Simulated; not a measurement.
# Ni3Zr4Ge4, PBE: a self-consistent calculation at fixed positions

Program: an electronic-structure code (development build), plane waves with its own PAW datasets. The cell is a crystal's, with a point defect. It was generated, and needn't be a real material.

## Input

Lengths are in Å, energies in eV and positions fractional. Keys for the starting density, mixing and convergence are left out.

```yaml
crystal:
  lattice:
    - [6.465516, 0.176728, 0.054803]
    - [0.105515, 3.837279, -0.001764]
    - [0.063089, -0.003402, 7.189204]
  atoms:
    - { symbol: Ni, position: [0.158141, 0.336081, 0.09367] }
    - { symbol: Ni, position: [0.303424, 0.73411, 0.557593] }
    - { symbol: Ni, position: [0.65999, 0.238135, 0.458247] }
    - { symbol: Zr, position: [0.039154, 0.322918, 0.647924] }
    - { symbol: Zr, position: [0.446268, 0.721025, 0.159998] }
    - { symbol: Zr, position: [0.540138, 0.233544, 0.876561] }
    - { symbol: Zr, position: [0.984402, 0.717266, 0.31784] }
    - { symbol: Ge, position: [0.272936, 0.30537, 0.371101] }
    - { symbol: Ge, position: [0.247478, 0.74958, 0.895633] }
    - { symbol: Ge, position: [0.784189, 0.278155, 0.091153] }
    - { symbol: Ge, position: [0.769467, 0.772868, 0.599346] }
kpoints:
  mp_grid: { grid: [3, 5, 3], shift: [0.5, 0.5, 0.0] }
magnetization:
  spin_polarized: false
scf:
  occupations: { method: fermi_dirac }
  lower_state_search: "off"
hamiltonian:
  pseudopotentials: { kind: paw }
  xc: pbe
basis:
  ecutwfc: 420
```

## Result

- Free energy: -51434.0547 eV per cell, -4675.8232 eV per atom (its zero depends on the PAW datasets)
- Energy extrapolated to zero smearing: -51433.9384 eV per cell
- Valence electrons: 158
- k-points at the start of the run: 23
- Spin: not polarised

Electrons near each atom are the smooth valence density's integral over a sphere (radii in Å: Ni 1.38, Zr 1.40, Ge 1.40). The spheres may overlap, only waves up to 11 Å⁻¹ are summed, and the values aren't ionic charges.

| Atom | Electrons |
|---|---|
| Ni 1 | 18.41 |
| Ni 2 | 18.04 |
| Ni 3 | 17.84 |
| Zr 4 | 10.36 |
| Zr 5 | 10.54 |
| Zr 6 | 10.39 |
| Zr 7 | 10.47 |
| Ge 8 | 14.09 |
| Ge 9 | 13.61 |
| Ge 10 | 13.46 |
| Ge 11 | 13.60 |

Long-wave Fourier components of the smooth valence density, as its integral over the cell times exp(-iG·r), in electrons:

| h k l | d, Å | Re | Im |
|---|---|---|---|
| 0 0 1 | 7.188 | -14.0 | -11.5 |
| 1 0 0 | 6.457 | -2.20 | -18.3 |
| 1 0 1 | 4.846 | 1.16 | -14.0 |
| 1 0 -1 | 4.763 | 5.27 | -6.47 |
| 0 1 0 | 3.833 | -17.9 | -11.6 |
| 0 0 2 | 3.594 | 30.0 | -15.6 |
| 0 1 -1 | 3.385 | 15.4 | -20.3 |
| 0 1 1 | 3.380 | -23.3 | -3.87 |
| 1 1 0 | 3.378 | 9.88 | 10.8 |
| 2 0 0 | 3.229 | -38.9 | -8.47 |
| 1 -1 0 | 3.220 | -24.6 | 14.7 |
| 1 0 2 | 3.164 | -2.14 | -12.0 |
| 1 0 -2 | 3.118 | -15.9 | 15.8 |
| 1 1 1 | 3.067 | 3.01 | -3.99 |

This state isn't known to be the ground state.
